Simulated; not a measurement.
# PSb7Nb4, r2SCAN: a self-consistent calculation at fixed positions

Program: an electronic-structure code (development build), plane waves with its own PAW datasets. The cell is a crystal's, with a point defect. It was generated, and needn't be a real material.

## Input

Lengths are in Å, energies in eV and positions fractional. Keys for the starting density, mixing and convergence are left out.

```yaml
crystal:
  lattice:
    - [0.016522, 7.104428, -0.032813]
    - [5.022492, -1.764462, 0.046653]
    - [-0.977091, 1.806536, -7.0377]
  atoms:
    - { symbol: P, position: [0.056217, 0.248911, 0.970789] }
    - { symbol: Sb, position: [0.558159, 0.237821, 0.970894] }
    - { symbol: Sb, position: [0.434184, 0.762534, 0.047646] }
    - { symbol: Sb, position: [0.923997, 0.738927, 0.012507] }
    - { symbol: Nb, position: [0.41965, 0.383309, 0.704207] }
    - { symbol: Nb, position: [0.916243, 0.391832, 0.701449] }
    - { symbol: Nb, position: [0.072195, 0.604876, 0.317866] }
    - { symbol: Nb, position: [0.583987, 0.60152, 0.302765] }
    - { symbol: Sb, position: [0.305851, 0.796135, 0.59908] }
    - { symbol: Sb, position: [0.792368, 0.786331, 0.609263] }
    - { symbol: Sb, position: [0.187435, 0.173407, 0.391626] }
    - { symbol: Sb, position: [0.700097, 0.220124, 0.405402] }
kpoints:
  mp_grid: { grid: [3, 4, 3], shift: [0.5, 0.0, 0.0] }
magnetization:
  spin_polarized: false
scf:
  occupations: { method: fermi_dirac, width: 0.1296 }
  lower_state_search: "off"
hamiltonian:
  pseudopotentials: { kind: paw }
  xc: r2scan
basis:
  ecutwfc: 500
```

## Result

- Free energy: -64509.9197 eV per cell, -5375.8266 eV per atom (its zero depends on the PAW datasets)
- Energy extrapolated to zero smearing: -64509.8529 eV per cell
- Valence electrons: 162
- k-points at the start of the run: 19
- Spin: not polarised

Electrons near each atom are the smooth valence density's integral over a sphere (radii in Å: P 1.39, Sb 1.40, Nb 1.40). The spheres may overlap, only waves up to 11 Å⁻¹ are summed, and the values aren't ionic charges.

| Atom | Electrons |
|---|---|
| P 1 | 4.41 |
| Sb 2 | 13.44 |
| Sb 3 | 13.38 |
| Sb 4 | 13.28 |
| Nb 5 | 11.38 |
| Nb 6 | 11.48 |
| Nb 7 | 11.42 |
| Nb 8 | 11.47 |
| Sb 9 | 13.33 |
| Sb 10 | 13.37 |
| Sb 11 | 13.28 |
| Sb 12 | 13.40 |

Long-wave Fourier components of the smooth valence density, as its integral over the cell times exp(-iG·r), in electrons:

| h k l | d, Å | Re | Im |
|---|---|---|---|
| 0 0 1 | 7.022 | -14.4 | -0.78 |
| 1 0 0 | 6.580 | -8.66 | 5.71 |
| 1 0 1 | 5.349 | -10.8 | 2.96 |
| 0 1 0 | 4.973 | -16.3 | 8.38 |
| 1 -1 0 | 4.676 | -4.68 | -11.8 |
| 1 -1 1 | 4.506 | -0.56 | -6.00 |
| 1 0 -1 | 4.394 | -5.90 | 3.62 |
| 0 1 -1 | 4.370 | -2.89 | 7.69 |
| 0 1 1 | 3.805 | 2.25 | 5.92 |
| 0 0 2 | 3.511 | 16.0 | -0.98 |
| 1 1 0 | 3.507 | 1.13 | 2.23 |
| 1 -1 -1 | 3.475 | -3.92 | -5.10 |
| 1 0 2 | 3.383 | -6.77 | 6.95 |
| 2 -1 1 | 3.291 | 5.02 | -5.66 |

This state isn't known to be the ground state.
